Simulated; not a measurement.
# Sb8, PBE: a self-consistent calculation at fixed positions

Program: an electronic-structure code (development build), plane waves with its own PAW datasets. The cell is strained, with displaced atoms. It was generated, and needn't be a real material.

## Input

Lengths are in Å, energies in eV and positions fractional. Keys for the starting density, mixing and convergence are left out.

```yaml
crystal:
  lattice:
    - [6.4437, 3.635662, -0.102032]
    - [-1.98126, 5.873362, -3.521594]
    - [-2.223232, 1.239812, 3.768599]
  atoms:
    - { symbol: Sb, position: [0.112812, 0.311085, 0.00888] }
    - { symbol: Sb, position: [0.10944, 0.827222, 0.558199] }
    - { symbol: Sb, position: [0.61405, 0.060135, 0.749001] }
    - { symbol: Sb, position: [0.621697, 0.565709, 0.302309] }
    - { symbol: Sb, position: [0.379859, 0.421326, 0.750471] }
    - { symbol: Sb, position: [0.410444, 0.882863, 0.192174] }
    - { symbol: Sb, position: [0.874202, 0.175043, 0.49149] }
    - { symbol: Sb, position: [0.887201, 0.648181, 0.986055] }
kpoints:
  mp_grid: { grid: [3, 3, 4], shift: [0.5, 0.0, 0.5] }
magnetization:
  spin_polarized: false
scf:
  occupations: { method: fermi_dirac }
  lower_state_search: "off"
hamiltonian:
  pseudopotentials: { kind: paw }
  xc: pbe
basis:
  ecutwfc: 420
```

## Result

- Free energy: -51874.0186 eV per cell, -6484.2523 eV per atom (its zero depends on the PAW datasets)
- Energy extrapolated to zero smearing: -51873.9830 eV per cell
- Valence electrons: 120
- k-points at the start of the run: 18
- Spin: not polarised

Electrons near each atom are the smooth valence density's integral over a sphere (radii in Å: Sb 1.40). The spheres may overlap, only waves up to 11 Å⁻¹ are summed, and the values aren't ionic charges.

| Atom | Electrons |
|---|---|
| Sb 1 | 13.21 |
| Sb 2 | 13.08 |
| Sb 3 | 13.12 |
| Sb 4 | 13.26 |
| Sb 5 | 13.11 |
| Sb 6 | 13.21 |
| Sb 7 | 13.20 |
| Sb 8 | 13.14 |

Long-wave Fourier components of the smooth valence density, as its integral over the cell times exp(-iG·r), in electrons:

| h k l | d, Å | Re | Im |
|---|---|---|---|
| 0 1 0 | 7.026 | -2.34 | 1.32 |
| 1 0 0 | 6.957 | -0.73 | 2.73 |
| 1 1 0 | 5.402 | -0.21 | -2.54 |
| 1 -1 0 | 4.585 | -1.74 | 3.89 |
| 0 0 1 | 4.334 | 1.03 | 5.08 |
| 1 0 -1 | 4.302 | -3.70 | -8.87 |
| 1 1 -1 | 3.840 | -0.77 | -3.50 |
| 0 1 1 | 3.693 | 0.60 | 3.91 |
| 0 1 -1 | 3.684 | -27.4 | -2.94 |
| 1 -1 -1 | 3.519 | 4.58 | 1.02 |
| 0 2 0 | 3.513 | -1.06 | 1.61 |
| 2 0 0 | 3.479 | 11.5 | -0.69 |
| 1 2 0 | 3.364 | 10.6 | 1.99 |
| 2 1 0 | 3.341 | 2.35 | -0.47 |

This state isn't known to be the ground state.
